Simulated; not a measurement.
# CeSn2Pd2, PBE: a self-consistent calculation at fixed positions

Program: an electronic-structure code (development build), plane waves with its own PAW datasets. The cell is a known structure type with other elements put in, then strained and with its atoms displaced. It was generated, and needn't be a real material.

## Input

Lengths are in Å, energies in eV and positions fractional. Keys for the starting density, mixing and convergence are left out.

```yaml
crystal:
  lattice:
    - [-0.050154, 4.503009, 0.127702]
    - [4.284907, -0.050154, 0.004332]
    - [2.112425, 2.080474, -4.945784]
  atoms:
    - { symbol: Ce, position: [0.000959, 0.997862, 0.979322], spin: 1, spin_axis: [0.28681, 0.68414, -0.67059] }
    - { symbol: Sn, position: [0.364869, 0.392919, 0.234067] }
    - { symbol: Sn, position: [0.617584, 0.63264, 0.745802] }
    - { symbol: Pd, position: [0.739504, 0.243542, 0.497019], spin: 1, spin_axis: [-0.3882, 0.14507, 0.91009] }
    - { symbol: Pd, position: [0.239626, 0.767338, 0.483819], spin: 1, spin_axis: [0.28681, 0.68414, -0.67059] }
kpoints:
  mp_grid: { grid: [4, 5, 4], shift: [0.5, 0.0, 0.0] }
magnetization:
  noncollinear: true
  spin_orbit: false
scf:
  occupations: { method: fermi_dirac }
hamiltonian:
  pseudopotentials: { kind: paw }
  xc: pbe
basis:
  ecutwfc: 420
```

## Result

- Free energy: -32571.5938 eV per cell, -6514.3188 eV per atom (its zero depends on the PAW datasets)
- Energy extrapolated to zero smearing: -32571.4857 eV per cell
- Valence electrons: 76
- k-points at the start of the run: 40
- Spin: spinor wavefunctions
- Total spin moment of the cell: about (0.2, 0.5, -0.5) μB

Electrons near each atom are the smooth valence density's integral over a sphere (radii in Å: Ce 1.40, Sn 1.40, Pd 1.40). The spheres may overlap, only waves up to 11 Å⁻¹ are summed, and the values aren't ionic charges. The spin moments are the program's own, under a smooth weight round each atom that overlaps its neighbours', so an atom can show some of a neighbour's spin and they needn't add up to the total.

| Atom | Electrons | Spin moment (x, y, z), μB |
|---|---|---|
| Ce 1 | 9.33 | 0.17, 0.41, -0.40 |
| Sn 2 | 12.81 | 0.00, 0.00, 0.00 |
| Sn 3 | 12.83 | 0.00, 0.00, 0.00 |
| Pd 4 | 17.64 | 0.00, 0.00, 0.00 |
| Pd 5 | 17.64 | 0.00, 0.00, 0.00 |

Long-wave Fourier components of the smooth valence density, as its integral over the cell times exp(-iG·r), in electrons:

| h k l | d, Å | Re | Im |
|---|---|---|---|
| 0 0 1 | 5.006 | -21.5 | -0.71 |
| 1 0 0 | 4.193 | -7.40 | -0.85 |
| 1 0 1 | 4.016 | -9.22 | -1.07 |
| 0 1 0 | 3.943 | -5.79 | 1.19 |
| 0 1 1 | 3.934 | -8.52 | 1.17 |
| 1 -1 0 | 3.138 | -2.35 | -0.21 |
| 1 1 1 | 3.067 | -2.42 | -0.91 |
| 1 0 -1 | 2.757 | 15.1 | -0.61 |
| 1 -1 -1 | 2.705 | 24.9 | 0.28 |
| 1 1 0 | 2.664 | 24.9 | 0.68 |
| 0 1 -1 | 2.636 | 10.4 | -1.53 |
| 0 1 2 | 2.629 | 12.9 | 1.38 |
| 1 -1 1 | 2.614 | 24.8 | 3.86 |
| 1 0 2 | 2.609 | 14.1 | 2.84 |

This state isn't known to be the ground state. An open f shell has many self-consistent states, and a run often ends in a higher one.
